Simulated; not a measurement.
# Ta2O7Ba2Sr, a composed functional: a self-consistent calculation at fixed positions

Program: an electronic-structure code (development build), plane waves with its own PAW datasets. The cell is a known structure type with other elements put in, at an estimated volume. It was generated, and needn't be a real material.

## Input

Lengths are in Å, energies in eV and positions fractional. Keys for the starting density, mixing and convergence are left out.

```yaml
crystal:
  lattice:
    - [0.0, 3.952955, 0.0]
    - [3.952955, 0.0, 0.0]
    - [1.976477, 1.976477, -10.802739]
  atoms:
    - { symbol: Ta, position: [0.40372, 0.40372, 0.19256] }
    - { symbol: Ta, position: [0.59628, 0.59628, 0.80744] }
    - { symbol: O, position: [0.6798, 0.6798, 0.6404] }
    - { symbol: O, position: [0.3202, 0.3202, 0.3596] }
    - { symbol: O, position: [0.5, 0.5, 0.0] }
    - { symbol: O, position: [0.0862, 0.5862, 0.8276] }
    - { symbol: O, position: [0.5862, 0.0862, 0.8276] }
    - { symbol: O, position: [0.9138, 0.4138, 0.1724] }
    - { symbol: O, position: [0.4138, 0.9138, 0.1724] }
    - { symbol: Ba, position: [0.1934, 0.1934, 0.6132] }
    - { symbol: Ba, position: [0.8066, 0.8066, 0.3868] }
    - { symbol: Sr, position: [0.0, 0.0, 0.0] }
kpoints:
  mp_grid: { grid: [5, 5, 2], shift: [0.0, 0.0, 0.5] }
magnetization:
  spin_polarized: false
scf:
  occupations: { method: fermi_dirac }
  lower_state_search: "off"
hamiltonian:
  pseudopotentials: { kind: paw }
  xc: { exchange: { b88: 0.77, pbe: 0.23 }, correlation: vwn5 }
basis:
  ecutwfc: 420
```

## Result

- Free energy: -39803.6365 eV per cell, -3316.9697 eV per atom (its zero depends on the PAW datasets)
- Energy extrapolated to zero smearing: -39803.5619 eV per cell
- Valence electrons: 98
- k-points at the start of the run: 15
- Spin: not polarised

Electrons near each atom are the smooth valence density's integral over a sphere (radii in Å: Ta 1.40, O 0.95, Ba 1.40, Sr 1.40). The spheres may overlap, only waves up to 11 Å⁻¹ are summed, and the values aren't ionic charges.

| Atom | Electrons |
|---|---|
| Ta 1 | 12.28 |
| Ta 2 | 12.28 |
| O 3 | 5.86 |
| O 4 | 5.86 |
| O 5 | 5.82 |
| O 6 | 5.86 |
| O 7 | 5.86 |
| O 8 | 5.86 |
| O 9 | 5.86 |
| Ba 10 | 7.52 |
| Ba 11 | 7.52 |
| Sr 12 | 8.07 |

Long-wave Fourier components of the smooth valence density, as its integral over the cell times exp(-iG·r), in electrons:

| h k l | d, Å | Re | Im |
|---|---|---|---|
| 0 0 1 | 10.803 | 13.6 | 0.00 |
| 0 0 2 | 5.401 | -14.6 | 0.00 |
| 0 1 0 | 3.888 | -13.6 | 0.00 |
| 0 1 1 | 3.888 | -13.6 | 0.00 |
| 1 0 0 | 3.888 | -13.6 | 0.00 |
| 1 0 1 | 3.888 | -13.6 | 0.00 |
| 0 0 3 | 3.601 | -9.19 | 0.00 |
| 0 1 2 | 3.465 | 6.00 | 0.00 |
| 0 1 -1 | 3.465 | 6.00 | 0.00 |
| 1 0 2 | 3.465 | 6.00 | 0.00 |
| 1 0 -1 | 3.465 | 6.00 | 0.00 |
| 0 1 3 | 2.917 | 11.7 | 0.00 |
| 0 1 -2 | 2.917 | 11.7 | 0.00 |
| 1 0 3 | 2.917 | 11.7 | 0.00 |

This state isn't known to be the ground state.
